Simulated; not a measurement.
# GdSb, r2SCAN: a self-consistent calculation at fixed positions

Program: an electronic-structure code (development build), plane waves with its own PAW datasets. The cell is a known structure type with other elements put in, at an estimated volume. It was generated, and needn't be a real material.

## Input

Lengths are in Å, energies in eV and positions fractional. Keys for the starting density, mixing and convergence are left out.

```yaml
crystal:
  lattice:
    - [0.0, 3.14518449, 3.14518449]
    - [3.14518449, 0.0, 3.14518449]
    - [3.14518449, 3.14518449, 0.0]
  atoms:
    - { symbol: Gd, position: [0.5, 0.5, 0.5] }
    - { symbol: Sb, position: [0.0, 0.0, 0.0] }
kpoints:
  mp_grid: { grid: [5, 5, 5], shift: [0.0, 0.0, 0.0] }
magnetization:
  spin_polarized: false
scf:
  occupations: { method: fermi_dirac }
  lower_state_search: standard
hamiltonian:
  pseudopotentials: { kind: paw }
  xc: r2scan
basis:
  ecutwfc: 500
```

## Result

- Free energy: -15839.8971 eV per cell, -7919.9486 eV per atom (its zero depends on the PAW datasets)
- Energy extrapolated to zero smearing: -15839.8252 eV per cell
- Valence electrons: 33
- k-points at the start of the run: 63 (the crystal's symmetry wasn't imposed)
- Spin: not polarised

Electrons near each atom are the smooth valence density's integral over a sphere (radii in Å: Gd 1.40, Sb 1.40). The spheres may overlap, only waves up to 11 Å⁻¹ are summed, and the values aren't ionic charges.

| Atom | Electrons |
|---|---|
| Gd 1 | 15.78 |
| Sb 2 | 13.28 |

Long-wave Fourier components of the smooth valence density, as its integral over the cell times exp(-iG·r), in electrons:

| h k l | d, Å | Re | Im |
|---|---|---|---|
| 0 1 0 | 3.632 | -1.76 | 0.00 |
| 1 0 0 | 3.632 | -1.76 | 0.00 |
| 0 0 1 | 3.632 | -1.76 | 0.00 |
| 1 1 1 | 3.632 | -1.76 | 0.00 |
| 0 1 1 | 3.145 | 20.2 | 0.00 |
| 1 0 1 | 3.145 | 20.2 | 0.00 |
| 1 1 0 | 3.145 | 20.2 | 0.00 |
| 1 -1 0 | 2.224 | 14.3 | 0.00 |
| 0 1 -1 | 2.224 | 14.3 | 0.00 |
| 1 0 -1 | 2.224 | 14.3 | 0.00 |
| 1 2 1 | 2.224 | 14.3 | 0.00 |
| 2 1 1 | 2.224 | 14.3 | 0.00 |
| 1 1 2 | 2.224 | 14.3 | 0.00 |
| 0 1 2 | 1.897 | -0.71 | 0.00 |

This state isn't known to be the ground state.
